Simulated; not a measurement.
# O8Se4, a composed functional: a self-consistent calculation at fixed positions

Program: an electronic-structure code (development build), plane waves with its own PAW datasets. The cell is disordered. It was generated, and needn't be a real material.

## Input

Lengths are in Å, energies in eV and positions fractional. Keys for the starting density, mixing and convergence are left out.

```yaml
crystal:
  lattice:
    - [5.4655, 0.691302, 0.023786]
    - [0.501244, 5.127973, 0.705537]
    - [-0.031527, -0.434107, 6.819944]
  atoms:
    - { symbol: O, position: [0.700962, 0.93383, 0.098578] }
    - { symbol: O, position: [0.047881, 0.716032, 0.978643] }
    - { symbol: O, position: [0.192406, 0.107419, 0.196454] }
    - { symbol: O, position: [0.541207, 0.106609, 0.814563] }
    - { symbol: O, position: [0.443913, 0.332377, 0.070947] }
    - { symbol: O, position: [0.337796, 0.690094, 0.222156] }
    - { symbol: O, position: [0.434688, 0.463824, 0.505164] }
    - { symbol: O, position: [0.066812, 0.616057, 0.612792] }
    - { symbol: Se, position: [0.680871, 0.55863, 0.811621] }
    - { symbol: Se, position: [0.554536, 0.957832, 0.458952] }
    - { symbol: Se, position: [0.087254, 0.090436, 0.706814] }
    - { symbol: Se, position: [0.806523, 0.457054, 0.272375] }
kpoints:
  mp_grid: { grid: [4, 4, 3], shift: [0.0, 0.0, 0.5] }
magnetization:
  spin_polarized: false
scf:
  occupations: { method: fermi_dirac }
  lower_state_search: "off"
hamiltonian:
  pseudopotentials: { kind: paw }
  xc: { exchange: { rpbe: 0.34, rpw86: 0.66 }, correlation: lda }
basis:
  ecutwfc: 420
```

## Result

- Free energy: -26727.9842 eV per cell, -2227.3320 eV per atom (its zero depends on the PAW datasets)
- Energy extrapolated to zero smearing: -26727.7668 eV per cell
- Valence electrons: 112
- k-points at the start of the run: 26
- Spin: not polarised

Electrons near each atom are the smooth valence density's integral over a sphere (radii in Å: O 0.95, Se 1.40). The spheres may overlap, only waves up to 11 Å⁻¹ are summed, and the values aren't ionic charges.

| Atom | Electrons |
|---|---|
| O 1 | 5.21 |
| O 2 | 5.19 |
| O 3 | 5.20 |
| O 4 | 5.26 |
| O 5 | 5.18 |
| O 6 | 5.18 |
| O 7 | 5.25 |
| O 8 | 5.25 |
| Se 9 | 14.33 |
| Se 10 | 14.36 |
| Se 11 | 14.32 |
| Se 12 | 14.31 |

Long-wave Fourier components of the smooth valence density, as its integral over the cell times exp(-iG·r), in electrons:

| h k l | d, Å | Re | Im |
|---|---|---|---|
| 0 0 1 | 6.814 | -4.00 | 2.54 |
| 1 0 0 | 5.372 | -9.84 | 11.7 |
| 0 1 0 | 5.059 | -2.84 | 0.96 |
| 1 0 -1 | 4.271 | 2.30 | -4.02 |
| 0 1 1 | 4.218 | -5.63 | 6.13 |
| 1 1 0 | 4.172 | -6.99 | -15.6 |
| 1 0 1 | 4.169 | 6.87 | 9.95 |
| 0 1 -1 | 3.921 | -7.16 | -4.97 |
| 1 1 1 | 3.629 | 7.54 | 8.91 |
| 1 1 -1 | 3.491 | 4.13 | 0.45 |
| 0 0 2 | 3.407 | -15.9 | -1.82 |
| 1 -1 0 | 3.333 | 2.40 | -13.8 |
| 1 -1 -1 | 3.075 | 3.61 | -27.8 |
| 0 1 2 | 2.931 | 4.97 | 1.96 |

This state isn't known to be the ground state.
